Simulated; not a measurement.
# HoSi3, PBE: a self-consistent calculation at fixed positions

Program: an electronic-structure code (development build), plane waves with its own PAW datasets. The cell is a known structure type with other elements put in, at an estimated volume. It was generated, and needn't be a real material.

## Input

Lengths are in Å, energies in eV and positions fractional. Keys for the starting density, mixing and convergence are left out.

```yaml
crystal:
  lattice:
    - [4.112363, 0.0, 0.0]
    - [0.0, 4.112363, 0.0]
    - [0.0, 0.0, 4.112363]
  atoms:
    - { symbol: Ho, position: [0.0, 0.0, 0.0] }
    - { symbol: Si, position: [0.0, 0.5, 0.5] }
    - { symbol: Si, position: [0.5, 0.0, 0.5] }
    - { symbol: Si, position: [0.5, 0.5, 0.0] }
kpoints:
  mp_grid: { grid: [5, 5, 5], shift: [0.5, 0.5, 0.5] }
magnetization:
  spin_polarized: false
scf:
  occupations: { method: fermi_dirac }
  lower_state_search: "off"
hamiltonian:
  pseudopotentials: { kind: paw }
  xc: pbe
basis:
  ecutwfc: 420
```

## Result

- Free energy: -13225.7708 eV per cell, -3306.4427 eV per atom (its zero depends on the PAW datasets)
- Energy extrapolated to zero smearing: -13225.5165 eV per cell
- Valence electrons: 33
- k-points at the start of the run: 10
- Spin: not polarised

Electrons near each atom are the smooth valence density's integral over a sphere (radii in Å: Ho 1.40, Si 1.40). The spheres may overlap, only waves up to 11 Å⁻¹ are summed, and the values aren't ionic charges.

| Atom | Electrons |
|---|---|
| Ho 1 | 19.22 |
| Si 2 | 3.20 |
| Si 3 | 3.20 |
| Si 4 | 3.20 |

Long-wave Fourier components of the smooth valence density, as its integral over the cell times exp(-iG·r), in electrons:

| h k l | d, Å | Re | Im |
|---|---|---|---|
| 0 0 1 | 4.112 | 14.3 | 0.00 |
| 0 1 0 | 4.112 | 14.3 | 0.00 |
| 1 0 0 | 4.112 | 14.3 | 0.00 |
| 0 1 1 | 2.908 | 12.3 | 0.00 |
| 0 1 -1 | 2.908 | 12.3 | 0.00 |
| 1 0 1 | 2.908 | 12.3 | 0.00 |
| 1 0 -1 | 2.908 | 12.3 | 0.00 |
| 1 1 0 | 2.908 | 12.3 | 0.00 |
| 1 -1 0 | 2.908 | 12.3 | 0.00 |
| 1 1 1 | 2.374 | 12.3 | 0.00 |
| 1 1 -1 | 2.374 | 12.3 | 0.00 |
| 1 -1 1 | 2.374 | 12.3 | 0.00 |
| 1 -1 -1 | 2.374 | 12.3 | 0.00 |
| 0 0 2 | 2.056 | 9.79 | 0.00 |

This state isn't known to be the ground state.
